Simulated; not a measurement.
# Ge2, PBE with spin-orbit coupling: a self-consistent calculation at fixed positions

Program: an electronic-structure code (development build), plane waves with its own PAW datasets. The cell is a known structure type with other elements put in, at an estimated volume. It was generated, and needn't be a real material.

## Input

Lengths are in Å, energies in eV and positions fractional. Keys for the starting density, mixing and convergence are left out.

```yaml
crystal:
  lattice:
    - [-0.00457923, 3.63334286, 0.00401808]
    - [3.62309611, -0.00457923, 0.00150741]
    - [1.80807512, 1.81122797, -2.86382497]
  atoms:
    - { symbol: Ge, position: [0.454329, 0.425141, 0.158725] }
    - { symbol: Ge, position: [0.94622, 0.996432, 0.997431] }
kpoints:
  mp_grid: { grid: [6, 6, 6], shift: [0.5, 0.5, 0.5] }
magnetization:
  noncollinear: true
  spin_orbit: true
scf:
  occupations: { method: fermi_dirac }
hamiltonian:
  pseudopotentials: { kind: paw_fr }
  xc: pbe
basis:
  ecutwfc: 420
```

## Result

- Free energy: -8589.3494 eV per cell, -4294.6747 eV per atom (its zero depends on the PAW datasets)
- Energy extrapolated to zero smearing: -8589.3332 eV per cell
- Valence electrons: 28
- k-points at the start of the run: 108
- Spin: spinor wavefunctions, with every site's spin moment under 0.01 μB

Electrons near each atom are the smooth valence density's integral over a sphere (radii in Å: Ge 1.40). The spheres may overlap, only waves up to 11 Å⁻¹ are summed, and the values aren't ionic charges.

| Atom | Electrons |
|---|---|
| Ge 1 | 13.03 |
| Ge 2 | 13.03 |

Long-wave Fourier components of the smooth valence density, as its integral over the cell times exp(-iG·r), in electrons:

| h k l | d, Å | Re | Im |
|---|---|---|---|
| 1 0 0 | 3.072 | -0.15 | 0.48 |
| 1 0 1 | 3.066 | 1.77 | 9.81 |
| 0 1 0 | 3.064 | 1.06 | -4.22 |
| 0 1 1 | 3.062 | 1.32 | 5.31 |
| 0 0 1 | 2.867 | 14.5 | -7.74 |
| 1 -1 0 | 2.569 | 16.9 | 1.12 |
| 1 1 1 | 2.562 | 16.6 | 1.14 |
| 1 -1 -1 | 1.914 | 11.5 | 7.15 |
| 1 1 0 | 1.912 | 11.6 | 7.25 |
| 1 -1 1 | 1.912 | 9.30 | -4.20 |
| 1 1 2 | 1.908 | 8.76 | -3.94 |
| 2 0 1 | 1.817 | 11.3 | 1.52 |
| 0 2 1 | 1.812 | 13.3 | 0.03 |
| 1 0 -1 | 1.693 | 4.11 | -3.96 |

This state isn't known to be the ground state.
